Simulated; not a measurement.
# InLa, a composed functional: a self-consistent calculation at fixed positions

Program: an electronic-structure code (development build), plane waves with its own PAW datasets. The cell is a known structure type with other elements put in, then strained and with its atoms displaced. It was generated, and needn't be a real material.

## Input

Lengths are in Å, energies in eV and positions fractional. Keys for the starting density, mixing and convergence are left out.

```yaml
crystal:
  lattice:
    - [-0.03603, 3.138577, 3.189012]
    - [3.137324, -0.034593, 3.187576]
    - [3.145329, 3.145146, -0.042598]
  atoms:
    - { symbol: In, position: [0.992968, 0.005703, 0.988405] }
    - { symbol: La, position: [0.49615, 0.514387, 0.505698] }
kpoints:
  mp_grid: { grid: [3, 3, 3], shift: [0, 0, 0] }
magnetization:
  spin_polarized: false
scf:
  occupations: { method: fermi_dirac }
hamiltonian:
  pseudopotentials: { kind: paw }
  xc:
    exchange: pbe
    correlation: pbe
    exx: { coeff: 0.144, omega: 0.301 }
basis:
  ecutwfc: 420
```

## Result

The hybrid ran on the mesh above. Its free energy and density were then corrected to a 5×5×5 mesh, by adding the change that a PBE run showed between the two meshes.

- Free energy: -11852.9505 eV per cell, -5926.4753 eV per atom (its zero depends on the PAW datasets)
- Valence electrons: 24
- k-points at the start of the run: 14
- Spin: not polarised

Electrons near each atom are the smooth valence density's integral over a sphere (radii in Å: In 1.40, La 1.40). The spheres may overlap, only waves up to 11 Å⁻¹ are summed, and the values aren't ionic charges.

| Atom | Electrons |
|---|---|
| In 1 | 11.60 |
| La 2 | 8.21 |

Long-wave Fourier components of the smooth valence density, as its integral over the cell times exp(-iG·r), in electrons:

| h k l | d, Å | Re | Im |
|---|---|---|---|
| 0 0 1 | 3.688 | 3.50 | 0.84 |
| 1 0 0 | 3.679 | 3.52 | 0.26 |
| 0 1 0 | 3.677 | 3.54 | 0.17 |
| 1 1 1 | 3.624 | 3.55 | 1.26 |
| 1 1 0 | 3.209 | 12.3 | -0.21 |
| 0 1 1 | 3.159 | 12.1 | -0.22 |
| 1 0 1 | 3.159 | 12.0 | 0.88 |
| 1 0 -1 | 2.267 | 7.76 | -0.03 |
| 0 1 -1 | 2.266 | 7.72 | -0.72 |
| 1 -1 0 | 2.244 | 7.59 | 0.68 |
| 2 1 1 | 2.237 | 7.56 | 0.52 |
| 1 2 1 | 2.236 | 7.56 | -0.16 |
| 1 1 2 | 2.224 | 7.43 | 0.55 |
| 1 1 -1 | 1.942 | 3.21 | -0.26 |

This state isn't known to be the ground state.
